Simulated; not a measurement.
# TbRu3B2, r2SCAN +U: a self-consistent calculation at fixed positions

Program: an electronic-structure code (development build), plane waves with its own PAW datasets. The cell is strained, with displaced atoms. It was generated, and needn't be a real material.

## Input

Lengths are in Å, energies in eV and positions fractional. Keys for the starting density, mixing and convergence are left out.

```yaml
crystal:
  lattice:
    - [5.521722, -0.112528, -0.026876]
    - [-2.858313, 4.800256, 0.047319]
    - [-0.014722, 0.02143, 3.011131]
  atoms:
    - { symbol: Tb, position: [0.969758, 0.959047, 0.030422], spin: 6.0 }
    - { symbol: Ru, position: [0.463629, 0.965025, 0.455703], spin: 2.0 }
    - { symbol: Ru, position: [0.556877, 0.570953, 0.534475], spin: 2.0 }
    - { symbol: Ru, position: [0.989119, 0.495178, 0.511765], spin: 2.0 }
    - { symbol: B, position: [0.326027, 0.623767, 0.014969] }
    - { symbol: B, position: [0.689356, 0.315612, 0.978448] }
kpoints:
  mp_grid: { grid: [4, 4, 6], shift: [0.0, 0.5, 0.5] }
magnetization:
  spin_polarized: true
scf:
  occupations: { method: fermi_dirac, width: 0.0158 }
hamiltonian:
  pseudopotentials: { kind: paw }
  xc: r2scan
  hubbard:
    projectors: all-electron-ortho-atomic
    sites:
      - { species: Ru, l: d, u_eff: 0.89 }
      - { species: Tb, l: f, u_eff: 4.19 }
basis:
  ecutwfc: 500
```

## Result

- Free energy: -27940.7231 eV per cell, -4656.7872 eV per atom (its zero depends on the PAW datasets)
- Energy extrapolated to zero smearing: -27940.7220 eV per cell
- Valence electrons: 73
- k-points at the start of the run: 48
- Spin: collinear
- Total spin moment of the cell: about 5.4 μB

Electrons near each atom are the smooth valence density's integral over a sphere (radii in Å: Tb 1.40, Ru 1.40, B 1.15). The spheres may overlap, only waves up to 11 Å⁻¹ are summed, and the values aren't ionic charges. The spin moments are the program's own, from other spheres that don't overlap.

| Atom | Electrons | Spin moment, μB |
|---|---|---|
| Tb 1 | 16.98 | 6.07 |
| Ru 2 | 15.55 | -0.36 |
| Ru 3 | 15.73 | -0.16 |
| Ru 4 | 15.75 | -0.16 |
| B 5 | 3.26 | 0.01 |
| B 6 | 3.11 | 0.01 |

Long-wave Fourier components of the smooth valence density, as the integral over the cell of the density times exp(-iG·r), in electrons:

| h k l | d, Å | Re | Im |
|---|---|---|---|
| 1 -1 0 | 4.856 | -0.15 | 0.07 |
| 0 1 0 | 4.741 | 0.13 | 11.4 |
| 1 0 0 | 4.687 | 1.15 | 5.44 |
| 0 0 1 | 3.011 | -14.5 | -1.99 |
| 1 -2 0 | 2.792 | 4.75 | -7.19 |
| 2 -1 0 | 2.759 | 3.93 | 4.11 |
| 1 1 0 | 2.696 | 1.13 | -6.03 |
| 1 -1 -1 | 2.577 | 17.0 | -2.21 |
| 0 1 1 | 2.558 | 16.5 | -8.95 |
| 1 -1 1 | 2.542 | 16.6 | 0.72 |
| 1 0 -1 | 2.534 | 16.7 | 0.97 |
| 1 0 1 | 2.532 | 14.6 | -0.45 |
| 0 1 -1 | 2.526 | 15.4 | 3.52 |
| 2 -2 0 | 2.428 | 31.6 | 1.24 |

This state isn't known to be the ground state. An open f shell has many self-consistent states, and a run often ends in a higher one.
